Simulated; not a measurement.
# Bi2Ti4, LDA +U with spin-orbit coupling: a self-consistent calculation at fixed positions

Program: an electronic-structure code (development build), plane waves with its own PAW datasets. The cell is a known structure type with other elements put in, at an estimated volume. It was generated, and needn't be a real material.

## Input

Lengths are in Å, energies in eV and positions fractional. Keys for the starting density, mixing and convergence are left out.

```yaml
crystal:
  lattice:
    - [4.166004, 0.0, 0.0]
    - [0.0, 4.166004, 0.0]
    - [0.0, 0.0, 6.534951]
  atoms:
    - { symbol: Bi, position: [0.0, 0.5, 0.709] }
    - { symbol: Bi, position: [0.5, 0.0, 0.291] }
    - { symbol: Ti, position: [0.0, 0.0, 0.0], spin: 1, spin_axis: [1.0, 0.0, 0.0] }
    - { symbol: Ti, position: [0.5, 0.5, 0.0], spin: 1, spin_axis: [1.0, 0.0, 0.0] }
    - { symbol: Ti, position: [0.0, 0.5, 0.303], spin: 1, spin_axis: [1.0, 0.0, 0.0] }
    - { symbol: Ti, position: [0.5, 0.0, 0.697], spin: 1, spin_axis: [1.0, 0.0, 0.0] }
kpoints:
  mp_grid: { grid: [4, 4, 3], shift: [0.5, 0.5, 0.5] }
magnetization:
  noncollinear: true
  spin_orbit: true
scf:
  occupations: { method: fermi_dirac }
hamiltonian:
  pseudopotentials: { kind: paw_fr }
  xc: lda
  hubbard:
    projectors: all-electron-ortho-atomic
    sites: [{ species: Ti, l: d, u_eff: 4.66 }]
basis:
  ecutwfc: 420
```

## Result

- Free energy: -34037.1642 eV per cell, -5672.8607 eV per atom (its zero depends on the PAW datasets)
- Energy extrapolated to zero smearing: -34037.1409 eV per cell
- Valence electrons: 78
- k-points at the start of the run: 48 (the crystal's symmetry wasn't imposed)
- Spin: spinor wavefunctions
- Total spin moment of the cell: about (0.1, 0.0, 0.0) μB

Electrons near each atom are the smooth valence density's integral over a sphere (radii in Å: Bi 1.40, Ti 1.40). The spheres may overlap, only waves up to 11 Å⁻¹ are summed, and the values aren't ionic charges. The spin moments are the program's own, under a smooth weight round each atom that overlaps its neighbours', so an atom can show some of a neighbour's spin and they needn't add up to the total.

| Atom | Electrons | Spin moment (x, y, z), μB |
|---|---|---|
| Bi 1 | 13.37 | 0.00, 0.00, 0.00 |
| Bi 2 | 13.37 | 0.02, 0.00, 0.00 |
| Ti 3 | 11.13 | 1.35, 0.00, 0.00 |
| Ti 4 | 11.11 | -1.20, 0.00, 0.00 |
| Ti 5 | 10.96 | -1.43, 0.00, 0.00 |
| Ti 6 | 10.94 | 1.28, 0.00, 0.00 |

Eigenvalues of the Hubbard occupation matrices (spin and orbital together):

- Ti 3 3d: 0.09 0.10 0.10 0.13 0.16 0.21 0.30 0.32 0.83 0.84
- Ti 4 3d: 0.10 0.12 0.13 0.14 0.15 0.17 0.25 0.40 0.73 0.86
- Ti 5 3d: 0.04 0.05 0.07 0.09 0.12 0.15 0.16 0.35 0.86 0.94
- Ti 6 3d: 0.04 0.06 0.10 0.13 0.13 0.17 0.17 0.18 0.89 0.92

Long-wave Fourier components of the smooth valence density, as the integral over the cell of the density times exp(-iG·r), in electrons:

| h k l | d, Å | Re | Im |
|---|---|---|---|
| 0 0 1 | 6.535 | 7.78 | -0.01 |
| 1 0 0 | 4.166 | 0.05 | 0.00 |
| 0 1 1 | 3.513 | 0.02 | -2.46 |
| 0 1 -1 | 3.513 | 0.02 | 2.46 |
| 1 0 1 | 3.513 | 0.02 | 2.49 |
| 1 0 -1 | 3.513 | 0.02 | -2.49 |
| 0 0 2 | 3.268 | -11.6 | 0.00 |
| 1 1 0 | 2.946 | -15.6 | 0.00 |
| 1 -1 0 | 2.946 | -15.6 | 0.00 |
| 1 1 1 | 2.686 | 21.2 | 0.03 |
| 1 1 -1 | 2.686 | 21.2 | -0.03 |
| 1 -1 1 | 2.686 | 21.2 | 0.03 |
| 1 -1 -1 | 2.686 | 21.2 | -0.03 |
| 0 1 2 | 2.571 | -0.02 | -1.37 |

A later search on this cell and these settings reached a state 4.8 meV per atom lower, so the state above isn't the ground state.
